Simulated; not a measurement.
# KI, PBE: a self-consistent calculation at fixed positions

Program: an electronic-structure code (development build), plane waves with its own PAW datasets. The cell matches entry 9008654 of the Crystallography Open Database, at 0.968 times its volume per atom.

## Input

Lengths are in Å, energies in eV and positions fractional. Keys for the starting density, mixing and convergence are left out.

```yaml
crystal:
  lattice:
    - [0.0, 3.494029, 3.494029]
    - [3.494029, 0.0, 3.494029]
    - [3.494029, 3.494029, 0.0]
  atoms:
    - { symbol: K, position: [0.0, 0.0, 0.0] }
    - { symbol: I, position: [0.5, 0.5, 0.5] }
kpoints:
  mp_grid: { grid: [5, 5, 5], shift: [0.0, 0.0, 0.0] }
magnetization:
  spin_polarized: false
scf:
  occupations: { method: fermi_dirac }
  lower_state_search: "off"
hamiltonian:
  pseudopotentials: { kind: paw }
  xc: pbe
basis:
  ecutwfc: 420
```

## Result

- Free energy: -9053.6752 eV per cell, -4526.8376 eV per atom (its zero depends on the PAW datasets)
- Energy extrapolated to zero smearing: -9053.6752 eV per cell
- Valence electrons: 26
- k-points at the start of the run: 10
- Spin: not polarised

Electrons near each atom are the smooth valence density's integral over a sphere (radii in Å: K 1.40, I 1.40). The spheres may overlap, only waves up to 11 Å⁻¹ are summed, and the values aren't ionic charges.

| Atom | Electrons |
|---|---|
| K 1 | 7.83 |
| I 2 | 15.15 |

Long-wave Fourier components of the smooth valence density, as its integral over the cell times exp(-iG·r), in electrons:

| h k l | d, Å | Re | Im |
|---|---|---|---|
| 0 0 1 | 4.035 | -6.33 | 0.00 |
| 0 1 0 | 4.035 | -6.33 | 0.00 |
| 1 0 0 | 4.035 | -6.33 | 0.00 |
| 1 1 1 | 4.035 | -6.33 | 0.00 |
| 0 1 1 | 3.494 | 17.2 | 0.00 |
| 1 0 1 | 3.494 | 17.2 | 0.00 |
| 1 1 0 | 3.494 | 17.2 | 0.00 |
| 0 1 -1 | 2.471 | 12.4 | 0.00 |
| 1 0 -1 | 2.471 | 12.4 | 0.00 |
| 1 1 2 | 2.471 | 12.4 | 0.00 |
| 1 2 1 | 2.471 | 12.4 | 0.00 |
| 1 -1 0 | 2.471 | 12.4 | 0.00 |
| 2 1 1 | 2.471 | 12.4 | 0.00 |
| 1 1 -1 | 2.107 | -3.63 | 0.00 |

This state isn't known to be the ground state.
